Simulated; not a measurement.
# W4Mg4, a composed functional: a self-consistent calculation at fixed positions

Program: an electronic-structure code (development build), plane waves with its own PAW datasets. The cell is a slab in vacuum. It was generated, and needn't be a real material.

## Input

Lengths are in Å, energies in eV and positions fractional. Keys for the starting density, mixing and convergence are left out.

```yaml
crystal:
  lattice:
    - [5.675175, 0.0, 0.0]
    - [-0.128917, 4.854834, 0.0]
    - [0.0, 0.0, 24.31317911]
  atoms:
    - { symbol: W, position: [0.223492, 0.275474, 0.34960463] }
    - { symbol: W, position: [0.195987, 0.190073, 0.52950873] }
    - { symbol: W, position: [0.819564, 0.720198, 0.36505394] }
    - { symbol: W, position: [0.813161, 0.779939, 0.5428823] }
    - { symbol: Mg, position: [0.660953, 0.284028, 0.44399481] }
    - { symbol: Mg, position: [0.75675, 0.288013, 0.65039537] }
    - { symbol: Mg, position: [0.313627, 0.747869, 0.4520502] }
    - { symbol: Mg, position: [0.36345, 0.713308, 0.63338558] }
kpoints:
  mp_grid: { grid: [3, 4, 1], shift: [0.0, 0.5, 0.0] }
magnetization:
  spin_polarized: false
scf:
  occupations: { method: fermi_dirac }
  lower_state_search: "off"
hamiltonian:
  pseudopotentials: { kind: paw }
  xc: { exchange: rpbe, correlation: lyp }
efield:
  axis: 3
  dipole_correction: true
  amplitude: 0.107
basis:
  ecutwfc: 420
```

## Result

- Free energy: -49229.0994 eV per cell, -6153.6374 eV per atom (its zero depends on the PAW datasets)
- Energy extrapolated to zero smearing: -49228.8122 eV per cell
- Valence electrons: 96
- k-points at the start of the run: 6
- Spin: not polarised

Electrons near each atom are the smooth valence density's integral over a sphere (radii in Å: W 1.40, Mg 1.40). The spheres may overlap, only waves up to 11 Å⁻¹ are summed, and the values aren't ionic charges.

| Atom | Electrons |
|---|---|
| W 1 | 11.76 |
| W 2 | 11.86 |
| W 3 | 11.79 |
| W 4 | 11.81 |
| Mg 5 | 8.75 |
| Mg 6 | 8.65 |
| Mg 7 | 8.75 |
| Mg 8 | 8.66 |

Long-wave Fourier components of the smooth valence density, as its integral over the cell times exp(-iG·r), in electrons:

| h k l | d, Å | Re | Im |
|---|---|---|---|
| 0 0 1 | 24.313 | -75.5 | -6.37 |
| 0 0 2 | 12.157 | 29.5 | 7.19 |
| 0 0 3 | 8.104 | 8.94 | -2.19 |
| 0 0 4 | 6.078 | -17.8 | -3.92 |
| 1 0 0 | 5.673 | 1.72 | 0.37 |
| 1 0 1 | 5.525 | -5.31 | -4.44 |
| 1 0 -1 | 5.525 | 2.98 | 4.90 |
| 1 0 2 | 5.141 | 3.59 | 1.44 |
| 1 0 -2 | 5.141 | -3.09 | -5.12 |
| 0 0 5 | 4.863 | 1.43 | 6.64 |
| 0 1 0 | 4.855 | -3.56 | 0.78 |
| 0 1 1 | 4.761 | -0.69 | -0.33 |
| 0 1 -1 | 4.761 | 2.15 | -3.90 |
| 1 0 3 | 4.648 | 1.33 | 8.97 |

This state isn't known to be the ground state.
